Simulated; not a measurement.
# Ag3BO3, PBE0: a self-consistent calculation at fixed positions

Program: an electronic-structure code (development build), plane waves with its own PAW datasets. The cell is strained, with displaced atoms. It was generated, and needn't be a real material.

## Input

Lengths are in Å, energies in eV and positions fractional. Keys for the starting density, mixing and convergence are left out.

```yaml
crystal:
  lattice:
    - [4.82147, 2.744178, 1.171897]
    - [-4.848555, 2.804779, 1.137281]
    - [0.038939, -5.531388, 1.110156]
  atoms:
    - { symbol: Ag, position: [0.526249, 0.486197, 0.009069] }
    - { symbol: Ag, position: [0.058632, 0.529017, 0.526216] }
    - { symbol: Ag, position: [0.502899, 0.014615, 0.510752] }
    - { symbol: B, position: [0.988003, 0.987528, 0.979103] }
    - { symbol: O, position: [0.85725, 0.134453, 0.003182] }
    - { symbol: O, position: [0.988343, 0.827013, 0.106605] }
    - { symbol: O, position: [0.16576, 0.023282, 0.906197] }
kpoints:
  mp_grid: { grid: [3, 3, 3], shift: [0, 0, 0] }
magnetization:
  spin_polarized: false
scf:
  occupations: { method: gaussian, width: 0.2083 }
hamiltonian:
  pseudopotentials: { kind: paw }
  xc: pbe0
basis:
  ecutwfc: 420
```

## Result

The hybrid ran on the mesh above. Its free energy and density were then corrected to a 6×6×6 mesh, by adding the change that a PBE run showed between the two meshes.

- Free energy: -24634.9720 eV per cell, -3519.2817 eV per atom (its zero depends on the PAW datasets)
- Valence electrons: 78
- k-points at the start of the run: 14
- Spin: not polarised

Electrons near each atom are the smooth valence density's integral over a sphere (radii in Å: Ag 1.40, B 1.15, O 0.95). The spheres may overlap, only waves up to 11 Å⁻¹ are summed, and the values aren't ionic charges.

| Atom | Electrons |
|---|---|
| Ag 1 | 18.16 |
| Ag 2 | 18.14 |
| Ag 3 | 18.15 |
| B 4 | 6.23 |
| O 5 | 5.95 |
| O 6 | 5.90 |
| O 7 | 6.06 |

Long-wave Fourier components of the smooth valence density, as its integral over the cell times exp(-iG·r), in electrons:

| h k l | d, Å | Re | Im |
|---|---|---|---|
| 1 -1 0 | 4.835 | -8.79 | -5.72 |
| 0 1 -1 | 4.831 | -7.10 | -4.58 |
| 1 0 -1 | 4.779 | -6.56 | 8.18 |
| 1 0 0 | 3.175 | -2.60 | -2.30 |
| 0 1 0 | 3.166 | -1.71 | 0.08 |
| 0 0 1 | 3.150 | 0.53 | 2.06 |
| 1 -2 1 | 2.801 | -13.3 | 7.96 |
| 2 -1 -1 | 2.770 | -14.2 | -3.53 |
| 1 1 -2 | 2.768 | -12.9 | 2.54 |
| 1 1 -1 | 2.653 | 36.9 | -4.83 |
| 1 -1 1 | 2.653 | 37.2 | -8.50 |
| 1 -1 -1 | 2.626 | 38.3 | -2.42 |
| 2 -2 0 | 2.417 | 24.2 | -15.8 |
| 0 2 -2 | 2.416 | 28.5 | -6.95 |

This state isn't known to be the ground state.
